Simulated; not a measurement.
# Ni2SnV, LDA: a self-consistent calculation at fixed positions

Program: an electronic-structure code (development build), plane waves with its own PAW datasets. The cell is strained, with displaced atoms. It was generated, and needn't be a real material.

## Input

Lengths are in Å, energies in eV and positions fractional. Keys for the starting density, mixing and convergence are left out.

```yaml
crystal:
  lattice:
    - [-0.00017, 3.039181, 3.046558]
    - [3.038673, 0.005139, 3.041248]
    - [3.044971, 3.040169, -0.001159]
  atoms:
    - { symbol: Ni, position: [0.261179, 0.240555, 0.250802] }
    - { symbol: Ni, position: [0.754902, 0.767875, 0.736875] }
    - { symbol: Sn, position: [0.023556, 0.011268, 0.997408] }
    - { symbol: V, position: [0.496734, 0.497392, 0.489519] }
kpoints:
  mp_grid: { grid: [5, 5, 5], shift: [0.5, 0.5, 0.5] }
magnetization:
  spin_polarized: false
scf:
  occupations: { method: gaussian, width: 0.079 }
  lower_state_search: "off"
hamiltonian:
  pseudopotentials: { kind: paw }
  xc: lda
basis:
  ecutwfc: 420
```

## Result

- Free energy: -20287.0215 eV per cell, -5071.7554 eV per atom (its zero depends on the PAW datasets)
- Energy extrapolated to zero smearing: -20287.0164 eV per cell
- Valence electrons: 63
- k-points at the start of the run: 63
- Spin: not polarised

Electrons near each atom are the smooth valence density's integral over a sphere (radii in Å: Ni 1.38, Sn 1.40, V 1.40). The spheres may overlap, only waves up to 11 Å⁻¹ are summed, and the values aren't ionic charges.

| Atom | Electrons |
|---|---|
| Ni 1 | 17.81 |
| Ni 2 | 17.81 |
| Sn 3 | 12.62 |
| V 4 | 12.20 |

Long-wave Fourier components of the smooth valence density, as the integral over the cell of the density times exp(-iG·r), in electrons:

| h k l | d, Å | Re | Im |
|---|---|---|---|
| 0 0 1 | 3.515 | -1.26 | -0.51 |
| 1 0 0 | 3.513 | -0.67 | -1.53 |
| 1 1 1 | 3.513 | -0.79 | -2.80 |
| 0 1 0 | 3.505 | 2.49 | -0.88 |
| 1 1 0 | 3.045 | -10.9 | 0.64 |
| 0 1 1 | 3.042 | -10.9 | -0.09 |
| 1 0 1 | 3.037 | -10.9 | -0.03 |
| 1 0 -1 | 2.154 | 33.9 | -3.19 |
| 2 1 1 | 2.152 | 33.6 | -3.17 |
| 1 1 2 | 2.151 | 33.9 | -0.01 |
| 1 2 1 | 2.150 | 33.6 | -2.23 |
| 0 1 -1 | 2.149 | 33.7 | -2.23 |
| 1 -1 0 | 2.147 | 33.8 | -0.94 |
| 2 1 0 | 1.837 | -1.70 | -1.84 |

This state isn't known to be the ground state. Spin polarisation was switched off, and a magnetic state may lie much lower.
